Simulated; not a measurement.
# Sn2S4, PBE0: a self-consistent calculation at fixed positions

Program: an electronic-structure code (development build), plane waves with its own PAW datasets. The cell is strained, with displaced atoms. It was generated, and needn't be a real material.

## Input

Lengths are in Å, energies in eV and positions fractional. Keys for the starting density, mixing and convergence are left out.

```yaml
crystal:
  lattice:
    - [5.35712, 2.970371, 0.051651]
    - [-1.863878, 3.105768, -0.012789]
    - [3.659694, -0.061843, 5.300566]
  atoms:
    - { symbol: Sn, position: [0.967468, 0.975323, 0.030242] }
    - { symbol: Sn, position: [0.532978, 0.397138, 0.968255] }
    - { symbol: S, position: [0.197879, 0.106312, 0.268751] }
    - { symbol: S, position: [0.718218, 0.523176, 0.284543] }
    - { symbol: S, position: [0.31697, 0.324448, 0.717513] }
    - { symbol: S, position: [0.820324, 0.818312, 0.722144] }
kpoints:
  mp_grid: { grid: [1, 2, 1], shift: [0, 0, 0] }
magnetization:
  spin_polarized: false
scf:
  occupations: { method: fermi_dirac, width: 0.0308 }
hamiltonian:
  pseudopotentials: { kind: paw }
  xc: pbe0
basis:
  ecutwfc: 420
```

## Result

The hybrid ran on the mesh above. Its free energy and density were then corrected to a 4×5×4 mesh, by adding the change that a PBE run showed between the two meshes.

- Free energy: -15666.8053 eV per cell, -2611.1342 eV per atom (its zero depends on the PAW datasets)
- Valence electrons: 52
- k-points at the start of the run: 2
- Spin: not polarised

Electrons near each atom are the smooth valence density's integral over a sphere (radii in Å: Sn 1.40, S 1.32). The spheres may overlap, only waves up to 11 Å⁻¹ are summed, and the values aren't ionic charges.

| Atom | Electrons |
|---|---|
| Sn 1 | 12.51 |
| Sn 2 | 12.35 |
| S 3 | 5.37 |
| S 4 | 5.56 |
| S 5 | 5.33 |
| S 6 | 5.48 |

Long-wave Fourier components of the smooth valence density, as its integral over the cell times exp(-iG·r), in electrons:

| h k l | d, Å | Re | Im |
|---|---|---|---|
| 1 0 1 | 5.332 | 0.21 | -0.59 |
| 0 0 1 | 5.268 | 18.9 | 0.07 |
| 1 0 0 | 5.254 | 0.65 | 4.52 |
| 0 1 -1 | 3.431 | 2.42 | -1.20 |
| 0 1 0 | 3.416 | 0.93 | -5.49 |
| 1 -1 1 | 3.164 | 9.13 | -3.22 |
| 1 1 0 | 3.070 | 10.9 | 5.28 |
| 1 0 2 | 3.069 | -1.07 | -2.95 |
| 2 0 1 | 3.061 | 10.8 | 0.79 |
| 1 0 -1 | 3.024 | 0.03 | 6.55 |
| 1 -1 2 | 2.730 | 8.15 | -3.47 |
| 1 -1 0 | 2.695 | 18.9 | -8.30 |
| 2 0 2 | 2.666 | 22.2 | -1.06 |
| 1 1 1 | 2.656 | 6.30 | 3.59 |

This state isn't known to be the ground state.
